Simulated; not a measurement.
# Fe2H2SrNa2Yb2Se4, a composed functional: a self-consistent calculation at fixed positions

Program: an electronic-structure code (development build), plane waves with its own PAW datasets. The cell is a stack of two films. It was generated, and needn't be a real material.

## Input

Lengths are in Å, energies in eV and positions fractional. Keys for the starting density, mixing and convergence are left out.

```yaml
crystal:
  lattice:
    - [3.966782, -0.010127, 0.037264]
    - [1.992159, -3.532956, -0.020381]
    - [0.172507, 0.208545, 18.515901]
  atoms:
    - { symbol: Fe, position: [0.114326, 0.688012, 0.179961] }
    - { symbol: Fe, position: [0.448616, 0.980528, 0.189615] }
    - { symbol: H, position: [0.081826, 0.716382, 0.096503] }
    - { symbol: H, position: [0.420622, 0.026605, 0.040492] }
    - { symbol: Sr, position: [0.765418, 0.411479, 0.062293] }
    - { symbol: Na, position: [0.990649, 0.077892, 0.557849] }
    - { symbol: Na, position: [0.65368, 0.713561, 0.914978] }
    - { symbol: Yb, position: [0.626296, 0.739712, 0.395878] }
    - { symbol: Yb, position: [0.258564, 0.394853, 0.754151] }
    - { symbol: Se, position: [0.275397, 0.443774, 0.467387] }
    - { symbol: Se, position: [0.968407, 0.020745, 0.827725] }
    - { symbol: Se, position: [0.951918, 0.073855, 0.311038] }
    - { symbol: Se, position: [0.597976, 0.705312, 0.667485] }
kpoints:
  mp_grid: { grid: [5, 5, 1], shift: [0.5, 0.5, 0.5] }
magnetization:
  spin_polarized: false
scf:
  occupations: { method: gaussian, width: 0.1549 }
  lower_state_search: "off"
hamiltonian:
  pseudopotentials: { kind: paw }
  xc: { exchange: rpw86, correlation: vwn5 }
basis:
  ecutwfc: 420
```

## Result

- Free energy: -65807.6226 eV per cell, -5062.1248 eV per atom (its zero depends on the PAW datasets)
- Energy extrapolated to zero smearing: -65807.5219 eV per cell
- Valence electrons: 174
- k-points at the start of the run: 13
- Spin: not polarised

Electrons near each atom are the smooth valence density's integral over a sphere (radii in Å: Fe 1.40, H 0.66, Sr 1.40, Na 1.40, Yb 1.40, Se 1.40). The spheres may overlap, only waves up to 11 Å⁻¹ are summed, and the values aren't ionic charges.

| Atom | Electrons |
|---|---|
| Fe 1 | 15.94 |
| Fe 2 | 15.62 |
| H 3 | 0.78 |
| H 4 | 0.71 |
| Sr 5 | 8.17 |
| Na 6 | 8.30 |
| Na 7 | 8.34 |
| Yb 8 | 22.22 |
| Yb 9 | 22.18 |
| Se 10 | 15.36 |
| Se 11 | 15.34 |
| Se 12 | 15.13 |
| Se 13 | 15.18 |

Long-wave Fourier components of the smooth valence density, as its integral over the cell times exp(-iG·r), in electrons:

| h k l | d, Å | Re | Im |
|---|---|---|---|
| 0 0 1 | 18.510 | -17.3 | -6.78 |
| 0 0 2 | 9.255 | -33.1 | 11.0 |
| 0 0 3 | 6.170 | -20.1 | -29.4 |
| 0 0 4 | 4.628 | -4.82 | 21.3 |
| 0 0 5 | 3.702 | 18.7 | 9.52 |
| 0 1 0 | 3.527 | 1.12 | 21.7 |
| 0 1 -1 | 3.479 | -9.17 | 14.9 |
| 1 1 0 | 3.465 | -8.17 | -5.51 |
| 0 1 1 | 3.451 | 22.7 | -19.8 |
| 1 0 0 | 3.449 | -0.97 | -5.40 |
| 1 1 1 | 3.409 | -1.45 | 2.75 |
| 1 0 1 | 3.408 | 13.4 | 2.19 |
| 1 1 -1 | 3.403 | 8.56 | 3.61 |
| 1 0 -1 | 3.374 | 1.81 | 0.40 |

This state isn't known to be the ground state.
